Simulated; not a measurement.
# Ru4Zr4Si4, BLYP: a self-consistent calculation at fixed positions

Program: an electronic-structure code (development build), plane waves with its own PAW datasets. The cell is a known structure type with other elements put in, at an estimated volume. It was generated, and needn't be a real material.

## Input

Lengths are in Å, energies in eV and positions fractional. Keys for the starting density, mixing and convergence are left out.

```yaml
crystal:
  lattice:
    - [6.561086, 0.0, 0.0]
    - [0.0, 3.880459, 0.0]
    - [0.0, 0.0, 7.498455]
  atoms:
    - { symbol: Ru, position: [0.14563, 0.25, 0.0638] }
    - { symbol: Ru, position: [0.35437, 0.75, 0.5638] }
    - { symbol: Ru, position: [0.64563, 0.25, 0.4362] }
    - { symbol: Ru, position: [0.85437, 0.75, 0.9362] }
    - { symbol: Zr, position: [0.02422, 0.25, 0.67823] }
    - { symbol: Zr, position: [0.47578, 0.75, 0.17823] }
    - { symbol: Zr, position: [0.52422, 0.25, 0.82177] }
    - { symbol: Zr, position: [0.97578, 0.75, 0.32177] }
    - { symbol: Si, position: [0.26297, 0.25, 0.37804] }
    - { symbol: Si, position: [0.23703, 0.75, 0.87804] }
    - { symbol: Si, position: [0.76297, 0.25, 0.12196] }
    - { symbol: Si, position: [0.73703, 0.75, 0.62196] }
kpoints:
  mp_grid: { grid: [3, 5, 3], shift: [0.5, 0.0, 0.0] }
magnetization:
  spin_polarized: false
scf:
  occupations: { method: fermi_dirac }
  lower_state_search: "off"
hamiltonian:
  pseudopotentials: { kind: paw }
  xc: blyp
basis:
  ecutwfc: 420
```

## Result

- Free energy: -42922.1959 eV per cell, -3576.8497 eV per atom (its zero depends on the PAW datasets)
- Energy extrapolated to zero smearing: -42922.0414 eV per cell
- Valence electrons: 128
- k-points at the start of the run: 12
- Spin: not polarised

Electrons near each atom are the smooth valence density's integral over a sphere (radii in Å: Ru 1.40, Zr 1.40, Si 1.40). The spheres may overlap, only waves up to 11 Å⁻¹ are summed, and the values aren't ionic charges.

| Atom | Electrons |
|---|---|
| Ru 1 | 15.41 |
| Ru 2 | 15.41 |
| Ru 3 | 15.41 |
| Ru 4 | 15.41 |
| Zr 5 | 10.15 |
| Zr 6 | 10.15 |
| Zr 7 | 10.15 |
| Zr 8 | 10.15 |
| Si 9 | 3.95 |
| Si 10 | 3.95 |
| Si 11 | 3.95 |
| Si 12 | 3.95 |

Long-wave Fourier components of the smooth valence density, as the integral over the cell of the density times exp(-iG·r), in electrons:

| h k l | d, Å | Re | Im |
|---|---|---|---|
| 1 0 1 | 4.938 | 14.7 | 0.00 |
| 1 0 -1 | 4.938 | 14.7 | 0.00 |
| 0 0 2 | 3.749 | 13.9 | 0.00 |
| 0 1 1 | 3.446 | 3.38 | 0.00 |
| 0 1 -1 | 3.446 | -3.38 | 0.00 |
| 2 0 0 | 3.280 | 8.49 | 0.00 |
| 1 0 2 | 3.255 | -21.3 | 0.00 |
| 1 0 -2 | 3.255 | 21.3 | 0.00 |
| 1 1 1 | 3.051 | -23.8 | 0.00 |
| 1 1 -1 | 3.051 | -23.8 | 0.00 |
| 1 -1 1 | 3.051 | 23.8 | 0.00 |
| 1 -1 -1 | 3.051 | 23.8 | 0.00 |
| 2 0 1 | 3.006 | -7.77 | 0.00 |
| 2 0 -1 | 3.006 | 7.77 | 0.00 |

This state isn't known to be the ground state.
